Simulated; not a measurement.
# Pa, PBE: a self-consistent calculation at fixed positions

Program: an electronic-structure code (development build), plane waves with its own PAW datasets. The cell is a known structure type with other elements put in, then strained and with its atoms displaced. It was generated, and needn't be a real material.

## Input

Lengths are in Å, energies in eV and positions fractional. Keys for the starting density, mixing and convergence are left out.

```yaml
crystal:
  lattice:
    - [-2.118641, 2.111133, 2.11501]
    - [2.119568, -2.109103, 2.113907]
    - [2.117365, 2.107826, -2.11298]
  atoms:
    - { symbol: Pa, position: [0.024687, 8.2e-05, 0.018188] }
kpoints:
  mp_grid: { grid: [6, 6, 6], shift: [0.5, 0.5, 0.0] }
magnetization:
  spin_polarized: false
scf:
  occupations: { method: fermi_dirac }
  lower_state_search: "off"
hamiltonian:
  pseudopotentials: { kind: paw }
  xc: pbe
basis:
  ecutwfc: 420
```

## Result

- Free energy: -13646.7570 eV per cell, -13646.7570 eV per atom (its zero depends on the PAW datasets)
- Energy extrapolated to zero smearing: -13646.6619 eV per cell
- Valence electrons: 13
- k-points at the start of the run: 108
- Spin: not polarised

Electrons near each atom are the smooth valence density's integral over a sphere (radii in Å: Pa 1.40). The spheres may overlap, only waves up to 11 Å⁻¹ are summed, and the values aren't ionic charges.

| Atom | Electrons |
|---|---|
| Pa 1 | 9.57 |

Long-wave Fourier components of the smooth valence density, as its integral over the cell times exp(-iG·r), in electrons:

| h k l | d, Å | Re | Im |
|---|---|---|---|
| 0 1 0 | 2.994 | 4.57 | 0.00 |
| 1 0 -1 | 2.993 | 4.56 | -0.19 |
| 1 -1 0 | 2.990 | 4.51 | -0.70 |
| 0 0 1 | 2.989 | 4.51 | -0.52 |
| 1 0 0 | 2.988 | 4.50 | -0.70 |
| 0 1 -1 | 2.985 | 4.51 | 0.52 |
| 1 -1 -1 | 2.119 | 2.09 | -0.08 |
| 1 1 -1 | 2.115 | 2.08 | -0.09 |
| 1 -1 1 | 2.110 | 1.99 | -0.55 |
| 2 -1 -1 | 1.728 | 0.86 | -0.17 |
| 1 -2 0 | 1.728 | 0.87 | -0.14 |
| 0 1 1 | 1.728 | 0.87 | -0.10 |
| 1 0 -2 | 1.727 | 0.87 | 0.06 |
| 1 1 0 | 1.727 | 0.87 | -0.14 |

This state isn't known to be the ground state.
